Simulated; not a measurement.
# NaPb3, a composed functional: a self-consistent calculation at fixed positions

Program: an electronic-structure code (development build), plane waves with its own PAW datasets. The cell is strained, with displaced atoms. It was generated, and needn't be a real material.

## Input

Lengths are in Å, energies in eV and positions fractional. Keys for the starting density, mixing and convergence are left out.

```yaml
crystal:
  lattice:
    - [5.013417, -0.009008, -0.198291]
    - [-0.009008, 4.88652, 0.088794]
    - [-0.198291, 0.088794, 5.036021]
  atoms:
    - { symbol: Na, position: [0.998633, 0.91348, 0.95866] }
    - { symbol: Pb, position: [0.976427, 0.487053, 0.4471] }
    - { symbol: Pb, position: [0.469057, 0.011817, 0.464231] }
    - { symbol: Pb, position: [0.406805, 0.543339, 0.927477] }
kpoints:
  mp_grid: { grid: [4, 4, 4], shift: [0.0, 0.5, 0.5] }
magnetization:
  spin_polarized: false
scf:
  occupations: { method: fermi_dirac }
  lower_state_search: "off"
hamiltonian:
  pseudopotentials: { kind: paw }
  xc: { exchange: r2scan, correlation: pbe }
basis:
  ecutwfc: 500
```

## Result

- Free energy: -37245.7044 eV per cell, -9311.4261 eV per atom (its zero depends on the PAW datasets)
- Energy extrapolated to zero smearing: -37245.6716 eV per cell
- Valence electrons: 51
- k-points at the start of the run: 32
- Spin: not polarised

Electrons near each atom are the smooth valence density's integral over a sphere (radii in Å: Na 1.40, Pb 1.40). The spheres may overlap, only waves up to 11 Å⁻¹ are summed, and the values aren't ionic charges.

| Atom | Electrons |
|---|---|
| Na 1 | 8.30 |
| Pb 2 | 11.96 |
| Pb 3 | 11.94 |
| Pb 4 | 11.99 |

Long-wave Fourier components of the smooth valence density, as the integral over the cell of the density times exp(-iG·r), in electrons:

| h k l | d, Å | Re | Im |
|---|---|---|---|
| 0 0 1 | 5.022 | -3.55 | 0.81 |
| 1 0 0 | 5.002 | -1.22 | -6.44 |
| 0 1 0 | 4.884 | -3.72 | 5.22 |
| 1 0 -1 | 3.692 | -1.91 | -1.58 |
| 0 1 1 | 3.565 | -4.38 | 5.70 |
| 1 -1 0 | 3.497 | -5.32 | 0.03 |
| 1 1 0 | 3.492 | -2.82 | 3.33 |
| 0 1 -1 | 3.441 | 0.42 | 8.01 |
| 1 0 1 | 3.412 | 2.62 | -5.95 |
| 1 -1 -1 | 2.985 | 26.0 | -3.44 |
| 1 1 -1 | 2.907 | 27.7 | -0.63 |
| 1 1 1 | 2.828 | 22.0 | 15.6 |
| 1 -1 1 | 2.767 | 20.1 | 10.7 |
| 0 0 2 | 2.511 | 19.2 | 14.2 |

This state isn't known to be the ground state.
